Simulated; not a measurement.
# Sb4Rb4Mn4, PBE: a self-consistent calculation at fixed positions

Program: an electronic-structure code (development build), plane waves with its own PAW datasets. The cell is strained, with displaced atoms. It was generated, and needn't be a real material.

## Input

Lengths are in Å, energies in eV and positions fractional. Keys for the starting density, mixing and convergence are left out.

```yaml
crystal:
  lattice:
    - [9.3575, 0.044266, -0.00415]
    - [0.022133, 4.600065, 0.064398]
    - [-0.003711, 0.11517, 8.366376]
  atoms:
    - { symbol: Sb, position: [0.025729, 0.455418, 0.170614] }
    - { symbol: Sb, position: [0.522688, 0.512549, 0.196163] }
    - { symbol: Sb, position: [0.255519, 0.992826, 0.817429] }
    - { symbol: Sb, position: [0.74688, 0.029394, 0.869376] }
    - { symbol: Rb, position: [0.977652, 0.520181, 0.619321] }
    - { symbol: Rb, position: [0.495815, 0.506488, 0.667056] }
    - { symbol: Rb, position: [0.200405, 0.033536, 0.36137] }
    - { symbol: Rb, position: [0.70896, 0.020906, 0.390753] }
    - { symbol: Mn, position: [0.992674, 0.020228, 0.980075] }
    - { symbol: Mn, position: [0.504326, 0.98495, 0.997405] }
    - { symbol: Mn, position: [0.242453, 0.479683, 0.971432] }
    - { symbol: Mn, position: [0.772332, 0.475887, 0.997942] }
kpoints:
  mp_grid: { grid: [2, 4, 2], shift: [0.5, 0.0, 0.5] }
magnetization:
  spin_polarized: false
scf:
  occupations: { method: fermi_dirac }
  lower_state_search: "off"
hamiltonian:
  pseudopotentials: { kind: paw }
  xc: pbe
basis:
  ecutwfc: 420
```

## Result

- Free energy: -54597.5049 eV per cell, -4549.7921 eV per atom (its zero depends on the PAW datasets)
- Energy extrapolated to zero smearing: -54597.1362 eV per cell
- Valence electrons: 156
- k-points at the start of the run: 8
- Spin: not polarised

Electrons near each atom are the smooth valence density's integral over a sphere (radii in Å: Sb 1.40, Rb 1.40, Mn 1.40). The spheres may overlap, only waves up to 11 Å⁻¹ are summed, and the values aren't ionic charges.

| Atom | Electrons |
|---|---|
| Sb 1 | 13.23 |
| Sb 2 | 13.10 |
| Sb 3 | 13.22 |
| Sb 4 | 13.42 |
| Rb 5 | 7.47 |
| Rb 6 | 7.49 |
| Rb 7 | 7.51 |
| Rb 8 | 7.49 |
| Mn 9 | 14.29 |
| Mn 10 | 14.22 |
| Mn 11 | 14.21 |
| Mn 12 | 14.36 |

Long-wave Fourier components of the smooth valence density, as the integral over the cell of the density times exp(-iG·r), in electrons:

| h k l | d, Å | Re | Im |
|---|---|---|---|
| 1 0 0 | 9.357 | 2.19 | 1.67 |
| 0 0 1 | 8.364 | 62.3 | 3.42 |
| 1 0 -1 | 6.239 | -0.73 | 2.69 |
| 1 0 1 | 6.232 | 5.45 | 2.67 |
| 2 0 0 | 4.679 | 1.19 | -8.58 |
| 0 1 0 | 4.599 | 0.18 | -8.99 |
| 0 0 2 | 4.182 | 21.9 | 11.8 |
| 1 1 0 | 4.143 | -0.39 | -6.16 |
| 1 -1 0 | 4.112 | -3.89 | 7.11 |
| 2 0 -1 | 4.085 | 9.00 | 25.7 |
| 2 0 1 | 4.081 | -15.0 | -19.7 |
| 0 1 1 | 4.078 | 0.02 | 15.2 |
| 0 1 -1 | 3.983 | 4.79 | -25.7 |
| 1 0 -2 | 3.820 | 6.00 | 9.82 |

This state isn't known to be the ground state. Spin polarisation was switched off, and a magnetic state may lie much lower.
